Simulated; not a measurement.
# C3Mo2Nd2, revPBE +U: a self-consistent calculation at fixed positions

Program: an electronic-structure code (development build), plane waves with its own PAW datasets. The cell is a known structure type with other elements put in, at an estimated volume. It was generated, and needn't be a real material.

## Input

Lengths are in Å, energies in eV and positions fractional. Keys for the starting density, mixing and convergence are left out.

```yaml
crystal:
  lattice:
    - [0.0, 3.382748, 0.0]
    - [5.917237, -1.691374, 0.0]
    - [2.123542, 0.0, -5.362629]
  atoms:
    - { symbol: C, position: [0.7501, 0.5002, 0.7278] }
    - { symbol: C, position: [0.2499, 0.4998, 0.2722] }
    - { symbol: C, position: [0.0, 0.0, 0.0] }
    - { symbol: Mo, position: [0.1511, 0.3022, 0.6689] }
    - { symbol: Mo, position: [0.8489, 0.6978, 0.3311] }
    - { symbol: Nd, position: [0.3902, 0.7804, 0.8301] }
    - { symbol: Nd, position: [0.6098, 0.2196, 0.1699] }
kpoints:
  mp_grid: { grid: [6, 3, 4], shift: [0.0, 0.5, 0.0] }
magnetization:
  spin_polarized: false
scf:
  occupations: { method: fermi_dirac }
hamiltonian:
  pseudopotentials: { kind: paw }
  xc: revpbe
  hubbard:
    projectors: all-electron-ortho-atomic
    sites:
      - { species: Mo, l: d, u_eff: 1.96 }
      - { species: Nd, l: f, u_eff: 5.17 }
basis:
  ecutwfc: 420
```

## Result

- Free energy: -25341.9491 eV per cell, -3620.2784 eV per atom (its zero depends on the PAW datasets)
- Energy extrapolated to zero smearing: -25341.8190 eV per cell
- Valence electrons: 68
- k-points at the start of the run: 38 (the crystal's symmetry wasn't imposed)
- Spin: not polarised

Electrons near each atom are the smooth valence density's integral over a sphere (radii in Å: C 1.06, Mo 1.40, Nd 1.40). The spheres may overlap, only waves up to 11 Å⁻¹ are summed, and the values aren't ionic charges.

| Atom | Electrons |
|---|---|
| C 1 | 3.86 |
| C 2 | 3.86 |
| C 3 | 3.88 |
| Mo 4 | 12.92 |
| Mo 5 | 12.92 |
| Nd 6 | 11.68 |
| Nd 7 | 11.68 |

Eigenvalues of the Hubbard occupation matrices (for one spin):

- Mo 4 4d: 0.42 0.47 0.50 0.52 0.57
- Mo 5 4d: 0.42 0.47 0.50 0.52 0.57
- Nd 6 4f: 0.01 0.01 0.01 0.01 0.02 0.55 0.99
- Nd 7 4f: 0.01 0.01 0.01 0.01 0.02 0.55 0.99

Long-wave Fourier components of the smooth valence density, as its integral over the cell times exp(-iG·r), in electrons:

| h k l | d, Å | Re | Im |
|---|---|---|---|
| 0 1 0 | 5.502 | -6.75 | 0.00 |
| 0 0 1 | 5.363 | 1.80 | 0.00 |
| 0 1 1 | 4.831 | 10.1 | 0.00 |
| 0 1 -1 | 3.283 | 5.97 | 0.00 |
| 1 0 0 | 3.233 | 1.29 | 0.00 |
| 1 -1 0 | 3.233 | 1.29 | 0.00 |
| 0 2 1 | 2.923 | -10.3 | 0.00 |
| 1 0 1 | 2.912 | 6.36 | 0.00 |
| 1 -1 -1 | 2.912 | 6.36 | 0.00 |
| 0 1 2 | 2.861 | -13.9 | 0.00 |
| 0 2 0 | 2.751 | -15.3 | 0.00 |
| 0 0 2 | 2.681 | -14.9 | 0.00 |
| 1 0 -1 | 2.645 | -17.3 | 0.00 |
| 1 -1 1 | 2.645 | -17.3 | 0.00 |

This state isn't known to be the ground state.
